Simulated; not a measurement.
# CoMn3O, a composed functional: a self-consistent calculation at fixed positions

Program: an electronic-structure code (development build), plane waves with its own PAW datasets. The cell is a known structure type with other elements put in, at an estimated volume. It was generated, and needn't be a real material.

## Input

Lengths are in Å, energies in eV and positions fractional. Keys for the starting density, mixing and convergence are left out.

```yaml
crystal:
  lattice:
    - [3.73870057, 0.0, 0.0]
    - [0.0, 3.73870057, 0.0]
    - [0.0, 0.0, 3.73870057]
  atoms:
    - { symbol: Co, position: [0.0, 0.0, 0.0], spin: 3.0 }
    - { symbol: Mn, position: [0.0, 0.5, 0.5], spin: 4.5 }
    - { symbol: Mn, position: [0.5, 0.0, 0.5], spin: 4.5 }
    - { symbol: Mn, position: [0.5, 0.5, 0.0], spin: 4.5 }
    - { symbol: O, position: [0.5, 0.5, 0.5] }
kpoints:
  mp_grid: { grid: [5, 5, 5], shift: [0, 0, 0] }
magnetization:
  spin_polarized: true
scf:
  occupations: { method: fermi_dirac, width: 0.0362 }
hamiltonian:
  pseudopotentials: { kind: paw }
  xc:
    exchange: pbe
    correlation: pbe
    exx: { coeff: 0.303, omega: 0.141 }
basis:
  ecutwfc: 420
```

## Result

- Free energy: -17383.3711 eV per cell, -3476.6742 eV per atom (its zero depends on the PAW datasets)
- Energy extrapolated to zero smearing: -17383.3697 eV per cell
- Valence electrons: 68
- k-points at the start of the run: 10
- Spin: collinear
- Total spin moment of the cell: about 12.0 μB

Electrons near each atom are the smooth valence density's integral over a sphere (radii in Å: Co 1.39, Mn 1.40, O 0.95). The spheres may overlap, only waves up to 11 Å⁻¹ are summed, and the values aren't ionic charges. The spin moments are the program's own, from other spheres that don't overlap.

| Atom | Electrons | Spin moment, μB |
|---|---|---|
| Co 1 | 16.77 | 1.97 |
| Mn 2 | 15.32 | 3.07 |
| Mn 3 | 15.31 | 3.10 |
| Mn 4 | 15.31 | 3.10 |
| O 5 | 6.13 | 0.00 |

Long-wave Fourier components of the smooth valence density, as its integral over the cell times exp(-iG·r), in electrons:

| h k l | d, Å | Re | Im |
|---|---|---|---|
| 0 0 1 | 3.739 | -2.53 | 0.00 |
| 0 1 0 | 3.739 | -2.53 | 0.00 |
| 1 0 0 | 3.739 | -2.51 | 0.00 |
| 0 1 1 | 2.644 | 6.08 | 0.00 |
| 0 1 -1 | 2.644 | 6.08 | 0.00 |
| 1 0 1 | 2.644 | 6.07 | 0.00 |
| 1 0 -1 | 2.644 | 6.07 | 0.00 |
| 1 1 0 | 2.644 | 6.07 | 0.00 |
| 1 -1 0 | 2.644 | 6.07 | 0.00 |
| 1 1 1 | 2.159 | 31.1 | 0.00 |
| 1 1 -1 | 2.159 | 31.1 | 0.00 |
| 1 -1 1 | 2.159 | 31.1 | 0.00 |
| 1 -1 -1 | 2.159 | 31.1 | 0.00 |
| 0 0 2 | 1.869 | 32.8 | 0.00 |

This state isn't known to be the ground state.
